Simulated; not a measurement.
# I4Hg2, a composed functional: a self-consistent calculation at fixed positions

Program: an electronic-structure code (development build), plane waves with its own PAW datasets. The cell is a crystal's, with a point defect. It was generated, and needn't be a real material.

## Input

Lengths are in Å, energies in eV and positions fractional. Keys for the starting density, mixing and convergence are left out.

```yaml
crystal:
  lattice:
    - [4.400635, 0.125457, -0.031369]
    - [0.125457, 4.452077, -0.038724]
    - [-0.088536, -0.109295, 12.34045]
  atoms:
    - { symbol: I, position: [0.266687, 0.740618, 0.26292] }
    - { symbol: Hg, position: [0.789946, 0.290731, 0.746971] }
    - { symbol: I, position: [0.252797, 0.176929, 0.389032] }
    - { symbol: I, position: [0.267723, 0.240579, 0.879975] }
    - { symbol: Hg, position: [0.790921, 0.705741, 0.603892] }
    - { symbol: I, position: [0.759732, 0.719519, 0.108679] }
kpoints:
  mp_grid: { grid: [4, 4, 2], shift: [0.0, 0.0, 0.5] }
magnetization:
  spin_polarized: false
scf:
  occupations: { method: fermi_dirac, width: 0.033 }
  lower_state_search: "off"
hamiltonian:
  pseudopotentials: { kind: paw }
  xc:
    exchange: { pbe: { weight: 1.0, kappa: 0.528, mu: 0.2692 } }
    correlation: lyp
basis:
  ecutwfc: 420
```

## Result

- Free energy: -57875.6648 eV per cell, -9645.9441 eV per atom (its zero depends on the PAW datasets)
- Energy extrapolated to zero smearing: -57875.6553 eV per cell
- Valence electrons: 108
- k-points at the start of the run: 16
- Spin: not polarised

Electrons near each atom are the smooth valence density's integral over a sphere (radii in Å: I 1.40, Hg 1.40). The spheres may overlap, only waves up to 11 Å⁻¹ are summed, and the values aren't ionic charges.

| Atom | Electrons |
|---|---|
| I 1 | 15.23 |
| Hg 2 | 18.65 |
| I 3 | 15.19 |
| I 4 | 15.08 |
| Hg 5 | 18.53 |
| I 6 | 15.11 |

Long-wave Fourier components of the smooth valence density, as the integral over the cell of the density times exp(-iG·r), in electrons:

| h k l | d, Å | Re | Im |
|---|---|---|---|
| 0 0 1 | 12.338 | -4.90 | 5.18 |
| 0 0 2 | 6.169 | -20.9 | -0.62 |
| 0 1 0 | 4.446 | -5.02 | 1.01 |
| 1 0 0 | 4.395 | 5.70 | 4.92 |
| 0 1 -1 | 4.206 | -29.9 | 4.03 |
| 0 1 1 | 4.160 | 25.5 | -10.6 |
| 1 0 -1 | 4.158 | 24.4 | -7.02 |
| 1 0 1 | 4.123 | -30.9 | 5.31 |
| 0 0 3 | 4.113 | 2.22 | -1.36 |
| 0 1 -2 | 3.636 | -40.2 | -5.97 |
| 1 0 -2 | 3.603 | -51.4 | 6.81 |
| 0 1 2 | 3.578 | 47.2 | 17.3 |
| 1 0 2 | 3.557 | 48.3 | -5.21 |
| 1 1 0 | 3.218 | -21.9 | -12.7 |

This state isn't known to be the ground state.
